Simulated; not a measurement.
# ScCr3, r2SCAN: a self-consistent calculation at fixed positions

Program: an electronic-structure code (development build), plane waves with its own PAW datasets. The cell is a known structure type with other elements put in, at an estimated volume. It was generated, and needn't be a real material.

## Input

Lengths are in Å, energies in eV and positions fractional. Keys for the starting density, mixing and convergence are left out.

```yaml
crystal:
  lattice:
    - [0.0, 3.759508, 0.0]
    - [3.759508, 0.0, 0.0]
    - [1.879754, 1.879754, -4.179286]
  atoms:
    - { symbol: Sc, position: [0.5, 0.5, 0.0] }
    - { symbol: Cr, position: [0.0, 0.0, 0.0] }
    - { symbol: Cr, position: [0.75, 0.25, 0.5] }
    - { symbol: Cr, position: [0.25, 0.75, 0.5] }
kpoints:
  mp_grid: { grid: [5, 5, 4], shift: [0.5, 0.5, 0.5] }
magnetization:
  spin_polarized: false
scf:
  occupations: { method: fermi_dirac }
  lower_state_search: "off"
hamiltonian:
  pseudopotentials: { kind: paw }
  xc: r2scan
basis:
  ecutwfc: 500
```

## Result

- Free energy: -12285.1380 eV per cell, -3071.2845 eV per atom (its zero depends on the PAW datasets)
- Energy extrapolated to zero smearing: -12285.0424 eV per cell
- Valence electrons: 53
- k-points at the start of the run: 30
- Spin: not polarised

Electrons near each atom are the smooth valence density's integral over a sphere (radii in Å: Sc 1.40, Cr 1.40). The spheres may overlap, only waves up to 11 Å⁻¹ are summed, and the values aren't ionic charges.

| Atom | Electrons |
|---|---|
| Sc 1 | 9.94 |
| Cr 2 | 13.43 |
| Cr 3 | 13.42 |
| Cr 4 | 13.42 |

Long-wave Fourier components of the smooth valence density, as its integral over the cell times exp(-iG·r), in electrons:

| h k l | d, Å | Re | Im |
|---|---|---|---|
| 0 0 1 | 4.179 | -3.15 | 0.00 |
| 0 1 0 | 3.429 | 3.13 | 0.00 |
| 0 1 1 | 3.429 | 3.13 | 0.00 |
| 1 0 0 | 3.429 | 3.13 | 0.00 |
| 1 0 1 | 3.429 | 3.13 | 0.00 |
| 1 1 1 | 2.658 | -2.90 | 0.00 |
| 1 -1 0 | 2.658 | -2.90 | 0.00 |
| 1 1 0 | 2.243 | 26.7 | 0.00 |
| 1 1 2 | 2.243 | 26.7 | 0.00 |
| 1 -1 1 | 2.243 | 26.7 | 0.00 |
| 1 -1 -1 | 2.243 | 26.7 | 0.00 |
| 0 1 2 | 2.239 | 2.62 | 0.00 |
| 0 1 -1 | 2.239 | 2.62 | 0.00 |
| 1 0 2 | 2.239 | 2.62 | 0.00 |

This state isn't known to be the ground state.
